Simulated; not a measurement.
# Ti4Si4, PBEsol with spin-orbit coupling: a self-consistent calculation at fixed positions

Program: an electronic-structure code (development build), plane waves with its own PAW datasets. The cell is a known structure type with other elements put in, at an estimated volume. It was generated, and needn't be a real material.

## Input

Lengths are in Å, energies in eV and positions fractional. Keys for the starting density, mixing and convergence are left out.

```yaml
crystal:
  lattice:
    - [4.674965, 0.0, 0.0]
    - [0.0, 4.674965, 0.0]
    - [0.0, 0.0, 4.674965]
  atoms:
    - { symbol: Ti, position: [0.14, 0.14, 0.14], spin: 1, spin_axis: [0.0, 0.0, 1.0] }
    - { symbol: Ti, position: [0.36, 0.86, 0.64], spin: 1, spin_axis: [0.0, 0.0, 1.0] }
    - { symbol: Ti, position: [0.64, 0.36, 0.86], spin: 1, spin_axis: [0.0, 0.0, 1.0] }
    - { symbol: Ti, position: [0.86, 0.64, 0.36], spin: 1, spin_axis: [0.0, 0.0, 1.0] }
    - { symbol: Si, position: [0.843, 0.843, 0.843] }
    - { symbol: Si, position: [0.657, 0.157, 0.343] }
    - { symbol: Si, position: [0.343, 0.657, 0.157] }
    - { symbol: Si, position: [0.157, 0.343, 0.657] }
kpoints:
  mp_grid: { grid: [4, 4, 4], shift: [0.0, 0.0, 0.0] }
magnetization:
  noncollinear: true
  spin_orbit: true
scf:
  occupations: { method: fermi_dirac }
hamiltonian:
  pseudopotentials: { kind: paw_fr }
  xc: pbesol
basis:
  ecutwfc: 420
```

## Result

- Free energy: -12384.8613 eV per cell, -1548.1077 eV per atom (its zero depends on the PAW datasets)
- Energy extrapolated to zero smearing: -12384.7598 eV per cell
- Valence electrons: 64
- k-points at the start of the run: 36
- Spin: spinor wavefunctions, with every site's spin moment under 0.01 μB

Electrons near each atom are the smooth valence density's integral over a sphere (radii in Å: Ti 1.40, Si 1.40). The spheres may overlap, only waves up to 11 Å⁻¹ are summed, and the values aren't ionic charges.

| Atom | Electrons |
|---|---|
| Ti 1 | 11.61 |
| Ti 2 | 11.61 |
| Ti 3 | 11.61 |
| Ti 4 | 11.61 |
| Si 5 | 3.91 |
| Si 6 | 3.91 |
| Si 7 | 3.91 |
| Si 8 | 3.91 |

Long-wave Fourier components of the smooth valence density, as its integral over the cell times exp(-iG·r), in electrons:

| h k l | d, Å | Re | Im |
|---|---|---|---|
| 0 1 1 | 3.306 | 0.00 | -13.1 |
| 0 1 -1 | 3.306 | 0.00 | -13.1 |
| 1 0 1 | 3.306 | 0.00 | -13.1 |
| 1 0 -1 | 3.306 | 0.00 | 13.1 |
| 1 1 0 | 3.306 | 0.00 | -13.1 |
| 1 -1 0 | 3.306 | 0.00 | -13.1 |
| 1 1 1 | 2.699 | 7.55 | 10.3 |
| 1 1 -1 | 2.699 | 7.55 | -10.3 |
| 1 -1 1 | 2.699 | 7.55 | -10.3 |
| 1 -1 -1 | 2.699 | 7.55 | 10.3 |
| 0 0 2 | 2.337 | -4.90 | 0.00 |
| 0 2 0 | 2.337 | -4.90 | 0.00 |
| 2 0 0 | 2.337 | -4.90 | 0.00 |
| 0 1 2 | 2.091 | 0.00 | -12.4 |

This state isn't known to be the ground state.
